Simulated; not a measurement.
# Ca6N2P2, PBE: a self-consistent calculation at fixed positions

Program: an electronic-structure code (development build), plane waves with its own PAW datasets. The cell is a slab in vacuum. It was generated, and needn't be a real material.

## Input

Lengths are in Å, energies in eV and positions fractional. Keys for the starting density, mixing and convergence are left out.

```yaml
crystal:
  lattice:
    - [6.769915, 0.0, 0.0]
    - [-0.065578, -4.937336, 0.0]
    - [0.0, 0.0, 22.24772296]
  atoms:
    - { symbol: Ca, position: [0.849757, 0.487728, 0.46786035] }
    - { symbol: Ca, position: [0.363825, 0.477184, 0.60937041] }
    - { symbol: Ca, position: [0.624629, 0.974132, 0.39043693] }
    - { symbol: Ca, position: [0.159985, 0.968373, 0.5326294] }
    - { symbol: Ca, position: [0.363271, 0.515039, 0.46247442] }
    - { symbol: Ca, position: [0.894266, 0.462464, 0.60956307] }
    - { symbol: "N", position: [0.641829, 0.497506, 0.39425294] }
    - { symbol: "N", position: [0.154944, 0.513418, 0.5349072] }
    - { symbol: P, position: [0.141271, 0.003024, 0.39344748] }
    - { symbol: P, position: [0.64421, 0.951796, 0.54345469] }
kpoints:
  mp_grid: { grid: [3, 4, 1], shift: [0.5, 0.5, 0.0] }
magnetization:
  spin_polarized: false
scf:
  occupations: { method: fermi_dirac }
hamiltonian:
  pseudopotentials: { kind: paw }
  xc: pbe
basis:
  ecutwfc: 420
efield:
  axis: 3
  dipole_correction: true
  amplitude: -0.223
```

## Result

- Free energy: -13183.5217 eV per cell, -1318.3522 eV per atom (its zero depends on the PAW datasets)
- Energy extrapolated to zero smearing: -13183.3671 eV per cell
- Valence electrons: 80
- k-points at the start of the run: 6
- Spin: not polarised

Electrons near each atom are the smooth valence density's integral over a sphere (radii in Å: Ca 1.40, N 1.02, P 1.39). The spheres may overlap, only waves up to 11 Å⁻¹ are summed, and the values aren't ionic charges.

| Atom | Electrons |
|---|---|
| Ca 1 | 8.63 |
| Ca 2 | 8.57 |
| Ca 3 | 8.42 |
| Ca 4 | 8.58 |
| Ca 5 | 8.67 |
| Ca 6 | 8.43 |
| N 7 | 4.62 |
| N 8 | 4.85 |
| P 9 | 4.08 |
| P 10 | 4.21 |

Long-wave Fourier components of the smooth valence density, as its integral over the cell times exp(-iG·r), in electrons:

| h k l | d, Å | Re | Im |
|---|---|---|---|
| 0 0 1 | 22.248 | -69.1 | 0.23 |
| 0 0 2 | 11.124 | 41.9 | -0.08 |
| 0 0 3 | 7.416 | -11.7 | -0.18 |
| 1 0 0 | 6.769 | -1.00 | -2.35 |
| 1 0 1 | 6.476 | 6.12 | 9.09 |
| 1 0 -1 | 6.476 | -6.24 | -2.64 |
| 1 0 2 | 5.783 | -7.15 | -14.8 |
| 1 0 -2 | 5.783 | 12.7 | 3.86 |
| 0 0 4 | 5.562 | -9.21 | 0.20 |
| 1 0 3 | 5.000 | 4.24 | 17.2 |
| 1 0 -3 | 5.000 | -16.2 | -1.35 |
| 0 1 0 | 4.937 | -17.3 | 1.41 |
| 0 1 1 | 4.820 | 17.0 | -10.1 |
| 0 1 -1 | 4.820 | 13.3 | 6.68 |

This state isn't known to be the ground state.
